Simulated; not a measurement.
# Ca2Ti2Si2O10, PBE: a self-consistent calculation at fixed positions

Program: an electronic-structure code (development build), plane waves with its own PAW datasets. The cell is strained, with displaced atoms. It was generated, and needn't be a real material.

## Input

Lengths are in Å, energies in eV and positions fractional. Keys for the starting density, mixing and convergence are left out.

```yaml
crystal:
  lattice:
    - [3.027402, 4.104686, -0.09793]
    - [3.262169, -4.28151, -0.064865]
    - [2.904234, -0.052586, -6.447757]
  atoms:
    - { symbol: Ca, position: [0.200989, 0.845102, 0.258531] }
    - { symbol: Ca, position: [0.840355, 0.141244, 0.747728] }
    - { symbol: Ti, position: [0.478701, 0.486539, 0.992481] }
    - { symbol: Ti, position: [0.495345, 0.497736, 0.50507] }
    - { symbol: Si, position: [0.207213, 0.806525, 0.761367] }
    - { symbol: Si, position: [0.816476, 0.141216, 0.255059] }
    - { symbol: O, position: [0.589091, 0.438781, 0.753636] }
    - { symbol: O, position: [0.398745, 0.538138, 0.278004] }
    - { symbol: O, position: [0.232584, 0.107562, 0.582058] }
    - { symbol: O, position: [0.86334, 0.753859, 0.92637] }
    - { symbol: O, position: [0.739573, 0.890412, 0.420489] }
    - { symbol: O, position: [0.121141, 0.269227, 0.078165] }
    - { symbol: O, position: [0.369538, 0.804356, 0.885913] }
    - { symbol: O, position: [0.197328, 0.591324, 0.609505] }
    - { symbol: O, position: [0.628369, 0.169212, 0.120907] }
    - { symbol: O, position: [0.806527, 0.427211, 0.368507] }
kpoints:
  mp_grid: { grid: [4, 4, 3], shift: [0.0, 0.0, 0.5] }
magnetization:
  spin_polarized: false
scf:
  occupations: { method: fermi_dirac }
  lower_state_search: "off"
hamiltonian:
  pseudopotentials: { kind: paw }
  xc: pbe
basis:
  ecutwfc: 420
```

## Result

- Free energy: -15594.7234 eV per cell, -974.6702 eV per atom (its zero depends on the PAW datasets)
- Energy extrapolated to zero smearing: -15594.7234 eV per cell
- Valence electrons: 112
- k-points at the start of the run: 26
- Spin: not polarised

Electrons near each atom are the smooth valence density's integral over a sphere (radii in Å: Ca 1.40, Ti 1.40, Si 1.40, O 0.95). The spheres may overlap, only waves up to 11 Å⁻¹ are summed, and the values aren't ionic charges.

| Atom | Electrons |
|---|---|
| Ca 1 | 8.77 |
| Ca 2 | 8.80 |
| Ti 3 | 12.77 |
| Ti 4 | 13.05 |
| Si 5 | 7.58 |
| Si 6 | 8.61 |
| O 7 | 5.84 |
| O 8 | 5.81 |
| O 9 | 5.84 |
| O 10 | 5.84 |
| O 11 | 6.07 |
| O 12 | 6.04 |
| O 13 | 6.14 |
| O 14 | 5.88 |
| O 15 | 5.97 |
| O 16 | 5.78 |

Long-wave Fourier components of the smooth valence density, as the integral over the cell of the density times exp(-iG·r), in electrons:

| h k l | d, Å | Re | Im |
|---|---|---|---|
| 0 0 1 | 6.370 | -1.07 | 0.02 |
| 0 1 0 | 4.814 | -15.1 | 0.08 |
| 0 1 1 | 4.762 | 2.73 | -1.21 |
| 1 0 0 | 4.576 | -15.7 | -2.35 |
| 1 0 1 | 4.566 | -2.65 | 1.11 |
| 1 -1 0 | 4.188 | 11.4 | 3.81 |
| 1 -1 1 | 3.516 | -2.26 | 3.38 |
| 1 -1 -1 | 3.484 | -0.41 | -2.75 |
| 0 1 -1 | 3.306 | 2.43 | -1.12 |
| 0 1 2 | 3.256 | -29.1 | -1.35 |
| 1 0 -1 | 3.213 | 0.61 | 0.01 |
| 1 0 2 | 3.204 | -23.4 | -3.90 |
| 0 0 2 | 3.185 | 3.45 | 2.66 |
| 1 1 1 | 3.142 | -0.19 | 3.92 |

This state isn't known to be the ground state.
